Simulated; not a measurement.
# In4V2Sr2, PBE with spin-orbit coupling: a self-consistent calculation at fixed positions

Program: an electronic-structure code (development build), plane waves with its own PAW datasets. The cell is a known structure type with other elements put in, at an estimated volume. It was generated, and needn't be a real material.

## Input

Lengths are in Å, energies in eV and positions fractional. Keys for the starting density, mixing and convergence are left out.

```yaml
crystal:
  lattice:
    - [4.44901, 0.0, 0.0]
    - [2.224505, -5.446475, 0.0]
    - [0.0, 0.0, -8.062841]
  atoms:
    - { symbol: In, position: [0.14675, 0.7065, 0.44842] }
    - { symbol: In, position: [0.85325, 0.2935, 0.94842] }
    - { symbol: In, position: [0.85325, 0.2935, 0.55158] }
    - { symbol: In, position: [0.14675, 0.7065, 0.05158] }
    - { symbol: V, position: [0.28169, 0.43662, 0.75], spin: 2, spin_axis: [0.0, 0.0, -1.0] }
    - { symbol: V, position: [0.71831, 0.56338, 0.25], spin: 2, spin_axis: [0.0, 0.0, -1.0] }
    - { symbol: Sr, position: [0.43484, 0.13032, 0.25] }
    - { symbol: Sr, position: [0.56516, 0.86968, 0.75] }
kpoints:
  mp_grid: { grid: [5, 4, 3], shift: [0.0, 0.5, 0.5] }
magnetization:
  noncollinear: true
  spin_orbit: true
scf:
  occupations: { method: cold, width: 0.0213 }
hamiltonian:
  pseudopotentials: { kind: paw_fr }
  xc: pbe
basis:
  ecutwfc: 420
```

## Result

- Free energy: -35312.8110 eV per cell, -4414.1014 eV per atom (its zero depends on the PAW datasets)
- Energy extrapolated to zero smearing: -35312.8111 eV per cell
- Valence electrons: 98
- k-points at the start of the run: 20
- Spin: spinor wavefunctions
- Total spin moment of the cell: about (0.0, 0.0, -6.8) μB

Electrons near each atom are the smooth valence density's integral over a sphere (radii in Å: In 1.40, V 1.40, Sr 1.40). The spheres may overlap, only waves up to 11 Å⁻¹ are summed, and the values aren't ionic charges. The spin moments are the program's own, under a smooth weight round each atom that overlaps its neighbours', so an atom can show some of a neighbour's spin and they needn't add up to the total.

| Atom | Electrons | Spin moment (x, y, z), μB |
|---|---|---|
| In 1 | 11.56 | 0.00, 0.00, -0.03 |
| In 2 | 11.56 | 0.00, 0.00, -0.03 |
| In 3 | 11.56 | 0.00, 0.00, -0.03 |
| In 4 | 11.56 | 0.00, 0.00, -0.03 |
| V 5 | 12.03 | 0.00, 0.00, -2.36 |
| V 6 | 12.03 | 0.00, 0.00, -2.36 |
| Sr 7 | 8.11 | 0.00, 0.00, -0.07 |
| Sr 8 | 8.11 | 0.00, 0.00, -0.07 |

Long-wave Fourier components of the smooth valence density, as its integral over the cell times exp(-iG·r), in electrons:

| h k l | d, Å | Re | Im |
|---|---|---|---|
| 0 1 0 | 5.447 | -22.0 | 0.00 |
| 0 1 1 | 4.513 | 10.5 | 0.00 |
| 0 1 -1 | 4.513 | -10.5 | 0.00 |
| 1 0 0 | 4.119 | 7.48 | 0.00 |
| 1 1 0 | 4.119 | 7.47 | 0.00 |
| 0 0 2 | 4.031 | -2.32 | 0.00 |
| 1 0 1 | 3.668 | 5.13 | 0.00 |
| 1 0 -1 | 3.668 | -5.13 | 0.00 |
| 1 1 1 | 3.668 | -5.14 | 0.00 |
| 1 1 -1 | 3.668 | 5.14 | 0.00 |
| 0 1 2 | 3.240 | 2.40 | 0.00 |
| 0 1 -2 | 3.240 | 2.40 | 0.00 |
| 1 0 2 | 2.881 | 25.2 | 0.00 |
| 1 0 -2 | 2.881 | 25.2 | 0.00 |

This state isn't known to be the ground state.
